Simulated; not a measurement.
# Si3Yb3Cd3, PBE: a self-consistent calculation at fixed positions

Program: an electronic-structure code (development build), plane waves with its own PAW datasets. The cell is disordered. It was generated, and needn't be a real material.

## Input

Lengths are in Å, energies in eV and positions fractional. Keys for the starting density, mixing and convergence are left out.

```yaml
crystal:
  lattice:
    - [5.917802, -0.120109, 0.373388]
    - [0.933212, 5.70917, 0.833523]
    - [-0.377064, -0.497589, 5.8014]
  atoms:
    - { symbol: Si, position: [0.726489, 0.334437, 0.982994] }
    - { symbol: Yb, position: [0.365101, 0.098454, 0.861779] }
    - { symbol: Yb, position: [0.092977, 0.598159, 0.136024] }
    - { symbol: Yb, position: [0.879246, 0.791537, 0.634064] }
    - { symbol: Si, position: [0.671989, 0.881675, 0.198923] }
    - { symbol: Si, position: [0.954669, 0.304367, 0.651901] }
    - { symbol: Cd, position: [0.438792, 0.601477, 0.721963] }
    - { symbol: Cd, position: [0.071477, 0.100489, 0.282679] }
    - { symbol: Cd, position: [0.597979, 0.244754, 0.431851] }
kpoints:
  mp_grid: { grid: [3, 3, 3], shift: [0.5, 0.0, 0.5] }
magnetization:
  spin_polarized: false
scf:
  occupations: { method: fermi_dirac }
  lower_state_search: "off"
hamiltonian:
  pseudopotentials: { kind: paw }
  xc: pbe
basis:
  ecutwfc: 420
```

## Result

- Free energy: -68054.8431 eV per cell, -7561.6492 eV per atom (its zero depends on the PAW datasets)
- Energy extrapolated to zero smearing: -68054.6772 eV per cell
- Valence electrons: 144
- k-points at the start of the run: 14
- Spin: not polarised

Electrons near each atom are the smooth valence density's integral over a sphere (radii in Å: Si 1.40, Yb 1.40, Cd 1.40). The spheres may overlap, only waves up to 11 Å⁻¹ are summed, and the values aren't ionic charges.

| Atom | Electrons |
|---|---|
| Si 1 | 3.33 |
| Yb 2 | 22.17 |
| Yb 3 | 22.08 |
| Yb 4 | 22.15 |
| Si 5 | 3.22 |
| Si 6 | 3.47 |
| Cd 7 | 18.89 |
| Cd 8 | 18.94 |
| Cd 9 | 18.95 |

Long-wave Fourier components of the smooth valence density, as its integral over the cell times exp(-iG·r), in electrons:

| h k l | d, Å | Re | Im |
|---|---|---|---|
| 1 0 0 | 5.865 | 5.10 | -10.9 |
| 0 0 1 | 5.828 | -7.25 | 8.70 |
| 0 1 0 | 5.773 | 5.85 | -0.40 |
| 1 1 0 | 4.459 | -3.30 | 23.8 |
| 0 1 1 | 4.205 | -23.6 | 1.99 |
| 1 0 -1 | 4.149 | 5.53 | 3.46 |
| 1 0 1 | 4.119 | -0.05 | -60.6 |
| 0 1 -1 | 4.005 | 14.4 | 2.43 |
| 1 -1 0 | 3.839 | 7.23 | -23.1 |
| 1 1 1 | 3.597 | -18.4 | -19.0 |
| 1 1 -1 | 3.488 | -21.8 | -0.27 |
| 1 -1 -1 | 3.262 | -24.7 | -17.4 |
| 1 -1 1 | 3.152 | -13.3 | 19.5 |
| 2 0 0 | 2.932 | 26.8 | 3.29 |

This state isn't known to be the ground state.
